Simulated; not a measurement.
# Hf2N2H, BLYP: a self-consistent calculation at fixed positions

Program: an electronic-structure code (development build), plane waves with its own PAW datasets. The cell is a crystal's, with a point defect. It was generated, and needn't be a real material.

## Input

Lengths are in Å, energies in eV and positions fractional. Keys for the starting density, mixing and convergence are left out.

```yaml
crystal:
  lattice:
    - [-2.445458, 4.716639, 2.30195]
    - [2.407014, -0.036656, 2.336817]
    - [2.427951, 2.378362, -0.057593]
  atoms:
    - { symbol: Hf, position: [0.985797, 0.967793, 0.036298] }
    - { symbol: Hf, position: [0.495719, 0.52539, 0.968437] }
    - { symbol: "N", position: [0.240598, 0.802339, 0.479556] }
    - { symbol: "N", position: [0.73713, 0.223615, 0.542098] }
    - { symbol: H, position: [0.707947, 0.500452, 0.409468] }
kpoints:
  mp_grid: { grid: [4, 6, 6], shift: [0.0, 0.0, 0.0] }
magnetization:
  spin_polarized: false
scf:
  occupations: { method: fermi_dirac }
  lower_state_search: "off"
hamiltonian:
  pseudopotentials: { kind: paw }
  xc: blyp
basis:
  ecutwfc: 420
```

## Result

- Free energy: -32278.5049 eV per cell, -6455.7010 eV per atom (its zero depends on the PAW datasets)
- Energy extrapolated to zero smearing: -32278.4757 eV per cell
- Valence electrons: 63
- k-points at the start of the run: 76
- Spin: not polarised

Electrons near each atom are the smooth valence density's integral over a sphere (radii in Å: Hf 1.40, N 1.02, H 0.66). The spheres may overlap, only waves up to 11 Å⁻¹ are summed, and the values aren't ionic charges.

| Atom | Electrons |
|---|---|
| Hf 1 | 24.13 |
| Hf 2 | 24.15 |
| N 3 | 4.86 |
| N 4 | 5.40 |
| H 5 | 1.45 |

Long-wave Fourier components of the smooth valence density, as the integral over the cell of the density times exp(-iG·r), in electrons:

| h k l | d, Å | Re | Im |
|---|---|---|---|
| 1 0 0 | 5.481 | -0.39 | 2.18 |
| 1 0 1 | 2.899 | -0.54 | -6.56 |
| 0 1 1 | 2.891 | 0.16 | -0.75 |
| 0 1 0 | 2.863 | 0.95 | 5.99 |
| 0 0 1 | 2.801 | 25.6 | -0.36 |
| 1 -1 0 | 2.769 | 26.5 | -0.27 |
| 2 0 0 | 2.740 | 25.5 | 2.59 |
| 1 1 1 | 2.711 | 25.6 | 3.00 |
| 1 -1 -1 | 2.427 | 35.2 | 3.23 |
| 2 0 1 | 2.377 | 34.2 | 3.74 |
| 1 1 0 | 2.356 | 33.4 | 1.72 |
| 1 0 -1 | 2.222 | 0.44 | 6.24 |
| 2 -1 0 | 2.207 | -0.43 | -3.31 |
| 2 1 1 | 2.137 | 0.04 | 0.30 |

This state isn't known to be the ground state.
